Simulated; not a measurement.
# Mg2N4Be4, a composed functional: a self-consistent calculation at fixed positions

Program: an electronic-structure code (development build), plane waves with its own PAW datasets. The cell is strained, with displaced atoms. It was generated, and needn't be a real material.

## Input

Lengths are in Å, energies in eV and positions fractional. Keys for the starting density, mixing and convergence are left out.

```yaml
crystal:
  lattice:
    - [4.378827, 2.547448, -0.026354]
    - [-1.484163, 2.589977, -0.010393]
    - [-0.01374, -0.028594, 5.079914]
  atoms:
    - { symbol: Mg, position: [0.994608, 0.003058, 0.996577] }
    - { symbol: Mg, position: [0.515647, 0.4957, 0.988574] }
    - { symbol: "N", position: [0.160793, 0.511772, 0.279998] }
    - { symbol: "N", position: [0.666673, 0.998829, 0.27552] }
    - { symbol: "N", position: [0.341154, 0.989023, 0.734922] }
    - { symbol: "N", position: [0.82362, 0.484503, 0.714449] }
    - { symbol: Be, position: [0.168676, 0.500148, 0.621886] }
    - { symbol: Be, position: [0.669297, 0.992588, 0.619853] }
    - { symbol: Be, position: [0.319998, 3.3e-05, 0.378845] }
    - { symbol: Be, position: [0.844417, 0.515811, 0.372238] }
kpoints:
  mp_grid: { grid: [4, 6, 4], shift: [0.5, 0.0, 0.5] }
magnetization:
  spin_polarized: false
scf:
  occupations: { method: fermi_dirac }
  lower_state_search: "off"
hamiltonian:
  pseudopotentials: { kind: paw }
  xc: { exchange: r2scan, correlation: pbe }
basis:
  ecutwfc: 500
```

## Result

- Free energy: -5778.3278 eV per cell, -577.8328 eV per atom (its zero depends on the PAW datasets)
- Energy extrapolated to zero smearing: -5778.3278 eV per cell
- Valence electrons: 48
- k-points at the start of the run: 48
- Spin: not polarised

Electrons near each atom are the smooth valence density's integral over a sphere (radii in Å: Mg 1.40, N 1.02, Be 1.31). The spheres may overlap, only waves up to 11 Å⁻¹ are summed, and the values aren't ionic charges.

| Atom | Electrons |
|---|---|
| Mg 1 | 9.59 |
| Mg 2 | 9.69 |
| N 3 | 5.22 |
| N 4 | 5.16 |
| N 5 | 5.17 |
| N 6 | 5.22 |
| Be 7 | 3.49 |
| Be 8 | 3.76 |
| Be 9 | 3.45 |
| Be 10 | 3.79 |

Long-wave Fourier components of the smooth valence density, as the integral over the cell of the density times exp(-iG·r), in electrons:

| h k l | d, Å | Re | Im |
|---|---|---|---|
| 0 0 1 | 5.080 | 10.5 | 0.75 |
| 1 0 0 | 5.066 | -0.11 | 1.40 |
| 1 0 -1 | 3.606 | -0.19 | 1.68 |
| 1 0 1 | 3.568 | -0.41 | -0.34 |
| 0 1 0 | 2.985 | -0.01 | -0.05 |
| 0 1 -1 | 2.581 | 0.12 | -0.07 |
| 1 1 0 | 2.579 | 6.84 | -0.57 |
| 0 1 1 | 2.566 | 0.87 | -0.62 |
| 1 -1 0 | 2.564 | 5.65 | -0.40 |
| 0 0 2 | 2.540 | 1.57 | 1.45 |
| 2 0 0 | 2.533 | 6.38 | -1.03 |
| 1 1 -1 | 2.310 | 4.72 | -1.38 |
| 1 -1 1 | 2.290 | 22.0 | -0.07 |
| 1 1 1 | 2.289 | 22.5 | 0.54 |

This state isn't known to be the ground state.
